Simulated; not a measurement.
# Ba2CuBrO2, CAM-B3LYP: a self-consistent calculation at fixed positions

Program: an electronic-structure code (development build), plane waves with its own PAW datasets. The cell is a known structure type with other elements put in, then strained and with its atoms displaced. It was generated, and needn't be a real material.

## Input

Lengths are in Å, energies in eV and positions fractional. Keys for the starting density, mixing and convergence are left out.

```yaml
crystal:
  lattice:
    - [2.226818, 3.883403, -0.017089]
    - [-2.208963, 3.873094, -0.002896]
    - [-0.037651, -2.611269, 9.93886]
  atoms:
    - { symbol: Ba, position: [0.255845, 0.239146, 0.7616], spin: 0.0 }
    - { symbol: Ba, position: [0.742339, 0.71283, 0.261541], spin: 0.0 }
    - { symbol: Cu, position: [0.544025, 0.485956, 0.513876], spin: 1.0 }
    - { symbol: Br, position: [0.969888, 0.999829, 0.003283], spin: 0.0 }
    - { symbol: O, position: [0.448524, 0.426339, 0.266718], spin: 0.0 }
    - { symbol: O, position: [0.535469, 0.577941, 0.691043], spin: 0.0 }
kpoints:
  mp_grid: { grid: [3, 3, 1], shift: [0, 0, 0] }
magnetization:
  spin_polarized: true
scf:
  occupations: { method: fermi_dirac }
hamiltonian:
  pseudopotentials: { kind: paw }
  xc: cam_b3lyp
basis:
  ecutwfc: 420
```

## Result

The hybrid ran on the mesh above. Its free energy and density were then corrected to a 5×5×2 mesh, by adding the change that a BLYP run showed between the two meshes.

- Free energy: -22523.5187 eV per cell, -3753.9198 eV per atom (its zero depends on the PAW datasets)
- Valence electrons: 58
- k-points at the start of the run: 5
- Spin: collinear, with every site's spin moment under 0.01 μB

Electrons near each atom are the smooth valence density's integral over a sphere (radii in Å: Ba 1.40, Cu 1.40, Br 1.40, O 0.95). The spheres may overlap, only waves up to 11 Å⁻¹ are summed, and the values aren't ionic charges.

| Atom | Electrons |
|---|---|
| Ba 1 | 7.32 |
| Ba 2 | 7.42 |
| Cu 3 | 18.66 |
| Br 4 | 6.11 |
| O 5 | 5.59 |
| O 6 | 5.68 |

Long-wave Fourier components of the smooth valence density, as its integral over the cell times exp(-iG·r), in electrons:

| h k l | d, Å | Re | Im |
|---|---|---|---|
| 0 0 1 | 9.932 | -14.5 | 1.00 |
| 0 0 2 | 4.966 | -0.46 | -3.92 |
| 1 1 -1 | 3.848 | -19.4 | 3.60 |
| 1 0 0 | 3.822 | -21.8 | 4.67 |
| 0 1 0 | 3.813 | -21.9 | -1.36 |
| 1 1 0 | 3.748 | 17.8 | -3.33 |
| 1 0 -1 | 3.742 | 15.0 | -3.35 |
| 0 1 -1 | 3.718 | 17.1 | -0.29 |
| 1 1 -2 | 3.447 | 23.9 | 3.84 |
| 0 1 1 | 3.419 | 25.2 | 0.32 |
| 1 0 1 | 3.415 | 26.1 | -5.48 |
| 0 0 3 | 3.311 | -5.17 | 6.32 |
| 1 0 -2 | 3.251 | -4.42 | 0.83 |
| 1 1 1 | 3.243 | -7.44 | 5.40 |

This state isn't known to be the ground state.
